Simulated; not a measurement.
# Li2Ta2Ge2F10, r2SCAN: a self-consistent calculation at fixed positions

Program: an electronic-structure code (development build), plane waves with its own PAW datasets. The cell is a known structure type with other elements put in, at an estimated volume. It was generated, and needn't be a real material.

## Input

Lengths are in Å, energies in eV and positions fractional. Keys for the starting density, mixing and convergence are left out.

```yaml
crystal:
  lattice:
    - [4.030759, 4.31881, 0.0]
    - [4.030759, -4.31881, 0.0]
    - [3.929911, 0.0, -6.933396]
  atoms:
    - { symbol: Li, position: [0.3128, 0.6872, 0.25] }
    - { symbol: Li, position: [0.6872, 0.3128, 0.75] }
    - { symbol: Ta, position: [0.0, 0.0, 0.0] }
    - { symbol: Ta, position: [0.0, 0.0, 0.5] }
    - { symbol: Ge, position: [0.36046, 0.63954, 0.75] }
    - { symbol: Ge, position: [0.63954, 0.36046, 0.25] }
    - { symbol: F, position: [0.0673, 0.9327, 0.25] }
    - { symbol: F, position: [0.9327, 0.0673, 0.75] }
    - { symbol: F, position: [0.6976, 0.7006, 0.1495] }
    - { symbol: F, position: [0.2994, 0.3024, 0.3505] }
    - { symbol: F, position: [0.3024, 0.2994, 0.8505] }
    - { symbol: F, position: [0.7006, 0.6976, 0.6495] }
    - { symbol: F, position: [0.2377, 0.7639, 0.94] }
    - { symbol: F, position: [0.2361, 0.7623, 0.56] }
    - { symbol: F, position: [0.7623, 0.2361, 0.06] }
    - { symbol: F, position: [0.7639, 0.2377, 0.44] }
kpoints:
  mp_grid: { grid: [4, 4, 3], shift: [0.0, 0.0, 0.0] }
magnetization:
  spin_polarized: false
scf:
  occupations: { method: fermi_dirac }
  lower_state_search: "off"
hamiltonian:
  pseudopotentials: { kind: paw }
  xc: r2scan
basis:
  ecutwfc: 500
```

## Result

- Free energy: -36998.7290 eV per cell, -2312.4206 eV per atom (its zero depends on the PAW datasets)
- Energy extrapolated to zero smearing: -36998.4126 eV per cell
- Valence electrons: 130
- k-points at the start of the run: 17
- Spin: not polarised

Electrons near each atom are the smooth valence density's integral over a sphere (radii in Å: Li 1.40, Ta 1.40, Ge 1.40, F 0.96). The spheres may overlap, only waves up to 11 Å⁻¹ are summed, and the values aren't ionic charges.

| Atom | Electrons |
|---|---|
| Li 1 | 2.60 |
| Li 2 | 2.60 |
| Ta 3 | 11.48 |
| Ta 4 | 11.48 |
| Ge 5 | 13.92 |
| Ge 6 | 13.92 |
| F 7 | 6.79 |
| F 8 | 6.79 |
| F 9 | 6.81 |
| F 10 | 6.81 |
| F 11 | 6.81 |
| F 12 | 6.81 |
| F 13 | 6.80 |
| F 14 | 6.80 |
| F 15 | 6.80 |
| F 16 | 6.80 |

Long-wave Fourier components of the smooth valence density, as its integral over the cell times exp(-iG·r), in electrons:

| h k l | d, Å | Re | Im |
|---|---|---|---|
| 0 1 0 | 5.445 | 9.06 | 0.00 |
| 1 0 0 | 5.445 | 9.06 | 0.00 |
| 0 1 1 | 5.403 | -18.1 | 0.00 |
| 1 0 1 | 5.403 | 18.1 | 0.00 |
| 1 -1 0 | 4.319 | 19.5 | 0.00 |
| 1 -1 1 | 3.666 | -25.1 | 0.00 |
| 1 -1 -1 | 3.666 | 25.1 | 0.00 |
| 0 1 -1 | 3.656 | 16.6 | 0.00 |
| 1 0 -1 | 3.656 | -16.6 | 0.00 |
| 0 1 2 | 3.618 | 45.0 | 0.00 |
| 1 0 2 | 3.618 | 45.0 | 0.00 |
| 1 1 0 | 3.507 | 56.2 | 0.00 |
| 0 0 2 | 3.467 | -10.8 | 0.00 |
| 1 1 2 | 3.463 | -11.1 | 0.00 |

This state isn't known to be the ground state.
